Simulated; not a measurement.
# ScO2Cu, a composed functional: a self-consistent calculation at fixed positions

Program: an electronic-structure code (development build), plane waves with its own PAW datasets. The cell is strained, with displaced atoms. It was generated, and needn't be a real material.

## Input

Lengths are in Å, energies in eV and positions fractional. Keys for the starting density, mixing and convergence are left out.

```yaml
crystal:
  lattice:
    - [1.621421, 2.812695, -0.004422]
    - [-1.628048, 2.816521, 0.002666]
    - [-1.638397, 0.938316, 5.766369]
  atoms:
    - { symbol: Sc, position: [0.530511, 0.9525, 0.517692], spin: 0.0 }
    - { symbol: O, position: [0.100975, 0.785805, 0.320449], spin: 0.0 }
    - { symbol: O, position: [0.904275, 0.210837, 0.688419], spin: 0.0 }
    - { symbol: Cu, position: [0.018708, 0.988799, 0.005219], spin: 1.0 }
kpoints:
  mp_grid: { grid: [4, 4, 2], shift: [0, 0, 0] }
magnetization:
  spin_polarized: true
scf:
  occupations: { method: fermi_dirac }
hamiltonian:
  pseudopotentials: { kind: paw }
  xc:
    exchange: pbe
    correlation: pbe
    exx: { coeff: 0.458, omega: 0.236 }
basis:
  ecutwfc: 420
```

## Result

The hybrid ran on the mesh above. Its free energy and density were then corrected to a 6×7×3 mesh, by adding the change that a PBE run showed between the two meshes.

- Free energy: -9899.1667 eV per cell, -2474.7917 eV per atom (its zero depends on the PAW datasets)
- Valence electrons: 42
- k-points at the start of the run: 20
- Spin: collinear, with every site's spin moment under 0.01 μB

Electrons near each atom are the smooth valence density's integral over a sphere (radii in Å: Sc 1.40, O 0.95, Cu 1.40). The spheres may overlap, only waves up to 11 Å⁻¹ are summed, and the values aren't ionic charges.

| Atom | Electrons |
|---|---|
| Sc 1 | 9.75 |
| O 2 | 5.81 |
| O 3 | 5.85 |
| Cu 4 | 19.11 |

Long-wave Fourier components of the smooth valence density, as its integral over the cell times exp(-iG·r), in electrons:

| h k l | d, Å | Re | Im |
|---|---|---|---|
| 0 0 1 | 5.763 | 3.97 | 0.51 |
| 0 0 2 | 2.881 | 14.3 | -1.93 |
| 0 1 1 | 2.782 | 15.3 | -0.67 |
| 1 1 0 | 2.778 | 14.9 | -1.33 |
| 1 0 0 | 2.773 | 15.4 | -0.65 |
| 1 0 -1 | 2.677 | 21.0 | -1.61 |
| 1 1 1 | 2.676 | 21.9 | -1.20 |
| 0 1 0 | 2.676 | 21.1 | 2.62 |
| 0 1 2 | 2.364 | 11.3 | 0.76 |
| 1 1 -1 | 2.359 | 11.0 | 0.73 |
| 1 0 1 | 2.352 | 11.0 | -3.12 |
| 1 0 -2 | 2.186 | 1.02 | -1.07 |
| 1 1 2 | 2.182 | 0.87 | -0.42 |
| 0 1 -1 | 2.180 | 1.31 | -0.79 |

This state isn't known to be the ground state.
